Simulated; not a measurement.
# O8B4Dy2, a composed functional: a self-consistent calculation at fixed positions

Program: an electronic-structure code (development build), plane waves with its own PAW datasets. The cell is a known structure type with other elements put in, then strained and with its atoms displaced. It was generated, and needn't be a real material.

## Input

Lengths are in Å, energies in eV and positions fractional. Keys for the starting density, mixing and convergence are left out.

```yaml
crystal:
  lattice:
    - [4.995738, 3.05283, 0.066659]
    - [5.009263, -3.075471, 0.018488]
    - [1.465963, -0.040078, -4.47732]
  atoms:
    - { symbol: O, position: [0.487763, 0.797688, 0.005412] }
    - { symbol: O, position: [0.199837, 0.52053, 0.472416] }
    - { symbol: O, position: [0.49289, 0.20427, 0.984301] }
    - { symbol: O, position: [0.795319, 0.5065, 0.513939] }
    - { symbol: B, position: [0.925953, 0.719053, 0.371811] }
    - { symbol: B, position: [0.290095, 0.069725, 0.142876] }
    - { symbol: B, position: [0.085763, 0.287428, 0.624409] }
    - { symbol: B, position: [0.706064, 0.920716, 0.858994] }
    - { symbol: Dy, position: [0.335106, 0.662755, 0.742399] }
    - { symbol: Dy, position: [0.647238, 0.346169, 0.26453] }
    - { symbol: O, position: [0.974393, 0.759902, 0.038268] }
    - { symbol: O, position: [0.227475, 0.048177, 0.464414] }
    - { symbol: O, position: [0.04518, 0.232699, 0.963487] }
    - { symbol: O, position: [0.768223, 0.956244, 0.535319] }
kpoints:
  mp_grid: { grid: [4, 4, 4], shift: [0.5, 0.5, 0.0] }
magnetization:
  spin_polarized: false
scf:
  occupations: { method: fermi_dirac }
  lower_state_search: standard
hamiltonian:
  pseudopotentials: { kind: paw }
  xc: { exchange: r2scan, correlation: pbe }
basis:
  ecutwfc: 500
```

## Result

- Free energy: -26411.3402 eV per cell, -1886.5243 eV per atom (its zero depends on the PAW datasets)
- Energy extrapolated to zero smearing: -26411.0404 eV per cell
- Valence electrons: 100
- k-points at the start of the run: 32
- Spin: not polarised

Electrons near each atom are the smooth valence density's integral over a sphere (radii in Å: O 0.95, B 1.15, Dy 1.40). The spheres may overlap, only waves up to 11 Å⁻¹ are summed, and the values aren't ionic charges.

| Atom | Electrons |
|---|---|
| O 1 | 5.85 |
| O 2 | 5.89 |
| O 3 | 5.82 |
| O 4 | 5.83 |
| B 5 | 3.91 |
| B 6 | 3.82 |
| B 7 | 3.57 |
| B 8 | 3.53 |
| Dy 9 | 18.40 |
| Dy 10 | 18.26 |
| O 11 | 5.88 |
| O 12 | 5.98 |
| O 13 | 5.88 |
| O 14 | 5.97 |

Long-wave Fourier components of the smooth valence density, as its integral over the cell times exp(-iG·r), in electrons:

| h k l | d, Å | Re | Im |
|---|---|---|---|
| 1 0 0 | 5.157 | -11.7 | -2.43 |
| 0 1 0 | 5.153 | -11.8 | 1.43 |
| 1 1 0 | 4.767 | 18.5 | 1.00 |
| 0 0 1 | 4.489 | -2.35 | -0.17 |
| 1 1 1 | 3.913 | -0.85 | -0.69 |
| 0 1 1 | 3.728 | -13.4 | 0.98 |
| 1 0 1 | 3.670 | 14.1 | -1.08 |
| 1 0 -1 | 3.159 | -23.4 | -2.16 |
| 0 1 -1 | 3.122 | 25.7 | -1.24 |
| 1 -1 0 | 3.064 | -8.42 | -1.51 |
| 1 1 -1 | 2.864 | -2.62 | -0.17 |
| 2 1 0 | 2.822 | -18.9 | -0.99 |
| 1 2 0 | 2.821 | -19.4 | 0.22 |
| 1 2 1 | 2.756 | -23.7 | 1.38 |

This state isn't known to be the ground state.
